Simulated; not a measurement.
# Rb4Na4S4, r2SCAN: a self-consistent calculation at fixed positions

Program: an electronic-structure code (development build), plane waves with its own PAW datasets. The cell is strained, with displaced atoms. It was generated, and needn't be a real material.

## Input

Lengths are in Å, energies in eV and positions fractional. Keys for the starting density, mixing and convergence are left out.

```yaml
crystal:
  lattice:
    - [4.689982, 0.103198, -7.702612]
    - [0.066669, 4.829689, -0.022694]
    - [4.672694, 0.03014, 7.691872]
  atoms:
    - { symbol: Rb, position: [0.188677, 0.492131, 0.83302] }
    - { symbol: Rb, position: [0.68554, 0.551131, 0.356777] }
    - { symbol: Rb, position: [0.090571, 0.003042, 0.408946] }
    - { symbol: Rb, position: [0.605658, 0.051918, 0.944108] }
    - { symbol: Na, position: [0.968905, 0.97492, 0.014058] }
    - { symbol: Na, position: [0.487031, 0.000291, 0.488024] }
    - { symbol: Na, position: [0.258985, 0.447954, 0.272538] }
    - { symbol: Na, position: [0.726345, 0.54908, 0.756309] }
    - { symbol: S, position: [0.414096, 0.51149, 0.599051] }
    - { symbol: S, position: [0.881404, 0.534027, 0.11521] }
    - { symbol: S, position: [0.314249, 0.019037, 0.136183] }
    - { symbol: S, position: [0.839492, 0.02375, 0.642681] }
kpoints:
  mp_grid: { grid: [3, 4, 3], shift: [0.0, 0.5, 0.0] }
magnetization:
  spin_polarized: false
scf:
  occupations: { method: fermi_dirac }
  lower_state_search: "off"
hamiltonian:
  pseudopotentials: { kind: paw }
  xc: r2scan
basis:
  ecutwfc: 500
```

## Result

- Free energy: -22704.1185 eV per cell, -1892.0099 eV per atom (its zero depends on the PAW datasets)
- Energy extrapolated to zero smearing: -22704.1185 eV per cell
- Valence electrons: 96
- k-points at the start of the run: 18
- Spin: not polarised

Electrons near each atom are the smooth valence density's integral over a sphere (radii in Å: Rb 1.40, Na 1.40, S 1.32). The spheres may overlap, only waves up to 11 Å⁻¹ are summed, and the values aren't ionic charges.

| Atom | Electrons |
|---|---|
| Rb 1 | 7.46 |
| Rb 2 | 7.47 |
| Rb 3 | 7.47 |
| Rb 4 | 7.47 |
| Na 5 | 8.35 |
| Na 6 | 8.35 |
| Na 7 | 8.38 |
| Na 8 | 8.37 |
| S 9 | 5.33 |
| S 10 | 5.31 |
| S 11 | 5.28 |
| S 12 | 5.25 |

Long-wave Fourier components of the smooth valence density, as the integral over the cell of the density times exp(-iG·r), in electrons:

| h k l | d, Å | Re | Im |
|---|---|---|---|
| 1 0 0 | 8.005 | -1.46 | 1.93 |
| 0 0 1 | 7.990 | -1.26 | -2.47 |
| 1 0 -1 | 7.697 | 24.5 | 5.66 |
| 0 1 0 | 4.828 | 0.67 | 0.69 |
| 1 0 1 | 4.680 | 0.36 | -0.12 |
| 2 0 -1 | 4.503 | -4.95 | 1.39 |
| 1 0 -2 | 4.496 | -4.20 | 4.73 |
| 1 1 0 | 4.188 | -3.15 | 2.21 |
| 0 1 1 | 4.168 | 0.15 | -3.73 |
| 1 1 -1 | 4.107 | 2.75 | 4.70 |
| 0 1 -1 | 4.098 | 3.62 | 2.07 |
| 1 -1 0 | 4.083 | 8.94 | -1.30 |
| 1 -1 -1 | 4.073 | 2.20 | 2.64 |
| 2 0 0 | 4.003 | -6.79 | -1.56 |

This state isn't known to be the ground state.
